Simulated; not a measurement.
# Hf2O2Ni2, a composed functional: a self-consistent calculation at fixed positions

Program: an electronic-structure code (development build), plane waves with its own PAW datasets. The cell is a known structure type with other elements put in, then strained and with its atoms displaced. It was generated, and needn't be a real material.

## Input

Lengths are in Å, energies in eV and positions fractional. Keys for the starting density, mixing and convergence are left out.

```yaml
crystal:
  lattice:
    - [3.380563, 0.021025, 0.0154]
    - [0.021025, 3.39531, -0.017853]
    - [0.026103, -0.03026, 5.731561]
  atoms:
    - { symbol: Hf, position: [0.988943, 0.534025, 0.659759] }
    - { symbol: Hf, position: [0.514431, 0.982267, 0.367228] }
    - { symbol: O, position: [0.012804, 0.021385, 0.998938] }
    - { symbol: O, position: [0.525506, 0.505266, 0.997525] }
    - { symbol: Ni, position: [0.038741, 0.520052, 0.195128] }
    - { symbol: Ni, position: [0.501939, 0.970089, 0.806149] }
kpoints:
  mp_grid: { grid: [4, 4, 2], shift: [0, 0, 0] }
magnetization:
  spin_polarized: false
scf:
  occupations: { method: gaussian, width: 0.0102 }
hamiltonian:
  pseudopotentials: { kind: paw }
  xc:
    exchange: hjs_pbesol
    correlation: pbesol
    exx: { coeff: 0.151, omega: 0.277 }
basis:
  ecutwfc: 420
```

## Result

The hybrid ran on the mesh above. Its free energy and density were then corrected to a 5×5×3 mesh, by adding the change that a PBEsol run showed between the two meshes.

- Free energy: -43976.0701 eV per cell, -7329.3450 eV per atom (its zero depends on the PAW datasets)
- Valence electrons: 100
- k-points at the start of the run: 20
- Spin: not polarised

Electrons near each atom are the smooth valence density's integral over a sphere (radii in Å: Hf 1.40, O 0.95, Ni 1.38). The spheres may overlap, only waves up to 11 Å⁻¹ are summed, and the values aren't ionic charges.

| Atom | Electrons |
|---|---|
| Hf 1 | 24.33 |
| Hf 2 | 24.30 |
| O 3 | 5.70 |
| O 4 | 5.71 |
| Ni 5 | 18.49 |
| Ni 6 | 18.74 |

Long-wave Fourier components of the smooth valence density, as its integral over the cell times exp(-iG·r), in electrons:

| h k l | d, Å | Re | Im |
|---|---|---|---|
| 0 0 1 | 5.731 | -5.48 | 2.44 |
| 0 1 0 | 3.395 | 0.11 | 10.1 |
| 1 0 0 | 3.380 | -0.33 | 0.08 |
| 0 1 -1 | 2.935 | 0.00 | -0.68 |
| 1 0 1 | 2.923 | -1.01 | -0.48 |
| 0 1 1 | 2.907 | -4.83 | -3.80 |
| 1 0 -1 | 2.900 | 5.17 | -4.16 |
| 0 0 2 | 2.866 | -20.7 | 1.84 |
| 1 1 0 | 2.410 | -45.0 | 2.54 |
| 1 -1 0 | 2.381 | -44.3 | 2.36 |
| 1 1 -1 | 2.223 | 11.8 | 0.17 |
| 1 1 1 | 2.221 | 19.6 | -3.31 |
| 1 -1 1 | 2.209 | 19.4 | 0.27 |
| 0 1 -2 | 2.201 | 3.79 | -43.8 |

This state isn't known to be the ground state.
